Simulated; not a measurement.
# Cl4Te4Au6, a composed functional: a self-consistent calculation at fixed positions

Program: an electronic-structure code (development build), plane waves with its own PAW datasets. The cell is a known structure type with other elements put in, then strained and with its atoms displaced. It was generated, and needn't be a real material.

## Input

Lengths are in Å, energies in eV and positions fractional. Keys for the starting density, mixing and convergence are left out.

```yaml
crystal:
  lattice:
    - [-4.53601, 4.519489, 4.741766]
    - [4.397558, -4.522206, 4.606032]
    - [4.575652, 4.561849, -4.744484]
  atoms:
    - { symbol: Cl, position: [0.070039, 0.070432, 0.0994] }
    - { symbol: Cl, position: [0.497525, 0.009339, 0.451751] }
    - { symbol: Cl, position: [0.437286, 0.482709, 0.995787] }
    - { symbol: Cl, position: [0.980603, 0.439483, 0.497505] }
    - { symbol: Te, position: [0.58682, 0.548564, 0.580845] }
    - { symbol: Te, position: [0.496684, 0.015174, 0.931166] }
    - { symbol: Te, position: [0.939301, 0.479935, 0.989194] }
    - { symbol: Te, position: [0.00042, 0.971954, 0.516643] }
    - { symbol: Au, position: [0.253208, 0.575052, 0.315908] }
    - { symbol: Au, position: [0.747863, 0.931403, 0.206638] }
    - { symbol: Au, position: [0.314516, 0.263346, 0.557185] }
    - { symbol: Au, position: [0.182179, 0.736648, 0.939311] }
    - { symbol: Au, position: [0.550149, 0.278314, 0.235454] }
    - { symbol: Au, position: [0.913924, 0.193266, 0.763988] }
kpoints:
  mp_grid: { grid: [3, 3, 3], shift: [0.0, 0.5, 0.5] }
magnetization:
  spin_polarized: false
scf:
  occupations: { method: fermi_dirac }
  lower_state_search: "off"
hamiltonian:
  pseudopotentials: { kind: paw }
  xc:
    exchange: { pbe: { weight: 1.0, kappa: 0.488, mu: 0.161 } }
    correlation: pbesol
basis:
  ecutwfc: 420
```

## Result

- Free energy: -110349.5618 eV per cell, -7882.1116 eV per atom (its zero depends on the PAW datasets)
- Energy extrapolated to zero smearing: -110349.3242 eV per cell
- Valence electrons: 206
- k-points at the start of the run: 14
- Spin: not polarised

Electrons near each atom are the smooth valence density's integral over a sphere (radii in Å: Cl 1.28, Te 1.40, Au 1.40). The spheres may overlap, only waves up to 11 Å⁻¹ are summed, and the values aren't ionic charges.

| Atom | Electrons |
|---|---|
| Cl 1 | 6.01 |
| Cl 2 | 6.04 |
| Cl 3 | 6.01 |
| Cl 4 | 6.02 |
| Te 5 | 14.12 |
| Te 6 | 14.19 |
| Te 7 | 14.48 |
| Te 8 | 14.25 |
| Au 9 | 17.68 |
| Au 10 | 17.78 |
| Au 11 | 17.77 |
| Au 12 | 17.66 |
| Au 13 | 17.90 |
| Au 14 | 18.11 |

Long-wave Fourier components of the smooth valence density, as its integral over the cell times exp(-iG·r), in electrons:

| h k l | d, Å | Re | Im |
|---|---|---|---|
| 1 0 -1 | 6.571 | 4.69 | -14.0 |
| 0 1 -1 | 6.514 | -3.92 | 16.6 |
| 1 0 0 | 6.511 | -0.96 | -9.23 |
| 0 0 1 | 6.410 | 0.32 | -9.83 |
| 0 1 0 | 6.375 | 0.71 | -20.0 |
| 1 -1 0 | 6.354 | -5.89 | 11.5 |
| 1 1 -1 | 4.672 | -47.6 | -2.48 |
| 1 -1 1 | 4.540 | -46.9 | -2.18 |
| 1 -1 -1 | 4.485 | -50.5 | -0.22 |
| 1 1 -2 | 3.816 | -12.7 | -22.5 |
| 2 0 -1 | 3.803 | 21.0 | -23.7 |
| 0 1 -2 | 3.747 | 8.93 | 17.3 |
| 1 0 -2 | 3.742 | -11.5 | -31.2 |
| 1 1 0 | 3.737 | 13.5 | 27.0 |

This state isn't known to be the ground state.
